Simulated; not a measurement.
# AuHgCl6Cs2, a composed functional: a self-consistent calculation at fixed positions

Program: an electronic-structure code (development build), plane waves with its own PAW datasets. The cell is a known structure type with other elements put in, at an estimated volume. It was generated, and needn't be a real material.

## Input

Lengths are in Å, energies in eV and positions fractional. Keys for the starting density, mixing and convergence are left out.

```yaml
crystal:
  lattice:
    - [0.0, 7.402699, 0.0]
    - [7.402699, 0.0, 0.0]
    - [3.701349, 3.701349, -5.415564]
  atoms:
    - { symbol: Au, position: [0.0, 0.0, 0.0] }
    - { symbol: Hg, position: [0.5, 0.5, 0.0] }
    - { symbol: Cl, position: [0.288, 0.288, 0.424] }
    - { symbol: Cl, position: [0.712, 0.712, 0.576] }
    - { symbol: Cs, position: [0.75, 0.25, 0.5] }
    - { symbol: Cs, position: [0.25, 0.75, 0.5] }
    - { symbol: Cl, position: [0.218, 0.218, 0.0] }
    - { symbol: Cl, position: [0.218, 0.782, 0.0] }
    - { symbol: Cl, position: [0.782, 0.782, 0.0] }
    - { symbol: Cl, position: [0.782, 0.218, 0.0] }
kpoints:
  mp_grid: { grid: [3, 3, 4], shift: [0.5, 0.5, 0.0] }
magnetization:
  spin_polarized: false
scf:
  occupations: { method: fermi_dirac }
  lower_state_search: "off"
hamiltonian:
  pseudopotentials: { kind: paw }
  xc: { exchange: r2scan, correlation: pbesol }
basis:
  ecutwfc: 500
```

## Result

- Free energy: -44943.6929 eV per cell, -4494.3693 eV per atom (its zero depends on the PAW datasets)
- Energy extrapolated to zero smearing: -44943.6454 eV per cell
- Valence electrons: 99
- k-points at the start of the run: 14
- Spin: not polarised

Electrons near each atom are the smooth valence density's integral over a sphere (radii in Å: Au 1.40, Hg 1.40, Cl 1.28, Cs 1.40). The spheres may overlap, only waves up to 11 Å⁻¹ are summed, and the values aren't ionic charges.

| Atom | Electrons |
|---|---|
| Au 1 | 18.12 |
| Hg 2 | 18.62 |
| Cl 3 | 6.30 |
| Cl 4 | 6.30 |
| Cs 5 | 6.68 |
| Cs 6 | 6.68 |
| Cl 7 | 6.33 |
| Cl 8 | 6.33 |
| Cl 9 | 6.33 |
| Cl 10 | 6.33 |

Long-wave Fourier components of the smooth valence density, as its integral over the cell times exp(-iG·r), in electrons:

| h k l | d, Å | Re | Im |
|---|---|---|---|
| 0 1 0 | 6.112 | 1.09 | 0.00 |
| 0 1 1 | 6.112 | 1.09 | 0.00 |
| 1 0 0 | 6.112 | 1.09 | 0.00 |
| 1 0 1 | 6.112 | 1.09 | 0.00 |
| 0 0 1 | 5.416 | 33.5 | 0.00 |
| 1 -1 0 | 5.234 | 32.8 | 0.00 |
| 1 1 1 | 5.234 | 32.8 | 0.00 |
| 1 1 0 | 3.764 | 29.4 | 0.00 |
| 1 1 2 | 3.764 | 29.4 | 0.00 |
| 1 -1 1 | 3.764 | 29.4 | 0.00 |
| 1 -1 -1 | 3.764 | 29.4 | 0.00 |
| 0 2 1 | 3.701 | 28.7 | 0.00 |
| 2 0 1 | 3.701 | 28.7 | 0.00 |
| 0 1 2 | 3.245 | 7.45 | 0.00 |

This state isn't known to be the ground state.
